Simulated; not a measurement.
# RbO2Yb, a composed functional: a self-consistent calculation at fixed positions

Program: an electronic-structure code (development build), plane waves with its own PAW datasets. The cell matches entry 1528052 of the Crystallography Open Database, at 1.043 times its volume per atom.

## Input

Lengths are in Å, energies in eV and positions fractional. Keys for the starting density, mixing and convergence are left out.

```yaml
crystal:
  lattice:
    - [1.729097, 2.994877, 0.0]
    - [-1.729097, 2.994877, 0.0]
    - [0.0, -1.996585, 6.50397]
  atoms:
    - { symbol: Rb, position: [0.0, 0.0, 0.0] }
    - { symbol: O, position: [0.223, 0.223, 0.669] }
    - { symbol: O, position: [0.777, 0.777, 0.331] }
    - { symbol: Yb, position: [0.5, 0.5, 0.5], spin: 1.0 }
kpoints:
  mp_grid: { grid: [6, 6, 3], shift: [0, 0, 0] }
magnetization:
  spin_polarized: true
scf:
  occupations: { method: fermi_dirac }
hamiltonian:
  pseudopotentials: { kind: paw }
  xc:
    exchange: pbe
    correlation: pbe
    exx: [{ coeff: 0.246, omega: 1.17 }, { coeff: 0.135 }]
basis:
  ecutwfc: 420
```

## Result

- Free energy: -18201.4307 eV per cell, -4550.3577 eV per atom (its zero depends on the PAW datasets)
- Energy extrapolated to zero smearing: -18201.4307 eV per cell
- Valence electrons: 45
- k-points at the start of the run: 34
- Spin: collinear
- Total spin moment of the cell: about 1.0 μB

Electrons near each atom are the smooth valence density's integral over a sphere (radii in Å: Rb 1.40, O 0.95, Yb 1.40). The spheres may overlap, only waves up to 11 Å⁻¹ are summed, and the values aren't ionic charges. The spin moments are the program's own, from other spheres that don't overlap.

| Atom | Electrons | Spin moment, μB |
|---|---|---|
| Rb 1 | 7.52 | 0.00 |
| O 2 | 5.71 | 0.01 |
| O 3 | 5.71 | 0.01 |
| Yb 4 | 22.06 | 0.97 |

Long-wave Fourier components of the smooth valence density, as the integral over the cell of the density times exp(-iG·r), in electrons:

| h k l | d, Å | Re | Im |
|---|---|---|---|
| 0 0 1 | 6.504 | -20.0 | 0.00 |
| 0 0 2 | 3.252 | 16.5 | 0.00 |
| 0 1 0 | 2.960 | -10.5 | 0.00 |
| 1 0 0 | 2.960 | -10.5 | 0.00 |
| 1 1 -1 | 2.960 | -10.5 | 0.00 |
| 0 1 -1 | 2.863 | 11.3 | 0.00 |
| 1 1 0 | 2.863 | 11.3 | 0.00 |
| 1 0 -1 | 2.863 | 11.3 | 0.00 |
| 0 1 1 | 2.552 | 24.3 | 0.00 |
| 1 0 1 | 2.552 | 24.3 | 0.00 |
| 1 1 -2 | 2.552 | 24.3 | 0.00 |
| 0 1 -2 | 2.376 | -5.40 | 0.00 |
| 1 1 1 | 2.376 | -5.40 | 0.00 |
| 1 0 -2 | 2.376 | -5.40 | 0.00 |

This state isn't known to be the ground state.
